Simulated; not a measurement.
# Zr4As2S2, PBE: a self-consistent calculation at fixed positions

Program: an electronic-structure code (development build), plane waves with its own PAW datasets. The cell is a known structure type with other elements put in, then strained and with its atoms displaced. It was generated, and needn't be a real material.

## Input

Lengths are in Å, energies in eV and positions fractional. Keys for the starting density, mixing and convergence are left out.

```yaml
crystal:
  lattice:
    - [1.863226, 2.996885, -0.005883]
    - [-1.817074, 2.970239, 0.069551]
    - [-0.268996, 0.131079, 12.72808]
  atoms:
    - { symbol: Zr, position: [0.291007, 0.368256, 0.084458] }
    - { symbol: Zr, position: [0.657606, 0.660208, 0.593926] }
    - { symbol: Zr, position: [0.347463, 0.287471, 0.404638] }
    - { symbol: Zr, position: [0.681091, 0.647575, 0.902148] }
    - { symbol: As, position: [0.932592, 0.024781, 0.993773] }
    - { symbol: As, position: [0.046847, 0.931089, 0.500245] }
    - { symbol: S, position: [0.746029, 0.696863, 0.277483] }
    - { symbol: S, position: [0.294228, 0.324926, 0.747226] }
kpoints:
  mp_grid: { grid: [6, 6, 2], shift: [0.0, 0.5, 0.0] }
magnetization:
  spin_polarized: false
scf:
  occupations: { method: fermi_dirac }
  lower_state_search: "off"
hamiltonian:
  pseudopotentials: { kind: paw }
  xc: pbe
basis:
  ecutwfc: 420
```

## Result

- Free energy: -28253.7624 eV per cell, -3531.7203 eV per atom (its zero depends on the PAW datasets)
- Energy extrapolated to zero smearing: -28253.7097 eV per cell
- Valence electrons: 90
- k-points at the start of the run: 36
- Spin: not polarised

Electrons near each atom are the smooth valence density's integral over a sphere (radii in Å: Zr 1.40, As 1.40, S 1.32). The spheres may overlap, only waves up to 11 Å⁻¹ are summed, and the values aren't ionic charges.

| Atom | Electrons |
|---|---|
| Zr 1 | 10.57 |
| Zr 2 | 10.61 |
| Zr 3 | 10.66 |
| Zr 4 | 10.69 |
| As 5 | 15.62 |
| As 6 | 15.50 |
| S 7 | 5.42 |
| S 8 | 5.36 |

Long-wave Fourier components of the smooth valence density, as its integral over the cell times exp(-iG·r), in electrons:

| h k l | d, Å | Re | Im |
|---|---|---|---|
| 0 0 1 | 12.718 | -0.84 | 1.40 |
| 0 0 2 | 6.359 | 33.2 | 3.35 |
| 0 0 3 | 4.239 | 3.30 | 0.72 |
| 0 0 4 | 3.179 | 9.00 | -1.74 |
| 1 0 0 | 3.153 | 7.41 | 1.15 |
| 0 1 0 | 3.109 | 4.79 | 2.53 |
| 1 0 -1 | 3.078 | 8.51 | 7.03 |
| 0 1 1 | 3.053 | -7.94 | -6.56 |
| 1 0 1 | 3.043 | -4.74 | 5.24 |
| 0 1 -1 | 2.988 | 4.41 | -4.54 |
| 1 1 0 | 2.983 | 3.04 | 3.73 |
| 1 1 1 | 2.918 | 8.38 | 3.91 |
| 1 1 -1 | 2.890 | -7.50 | 0.51 |
| 1 0 -2 | 2.853 | 17.3 | 0.85 |

This state isn't known to be the ground state.
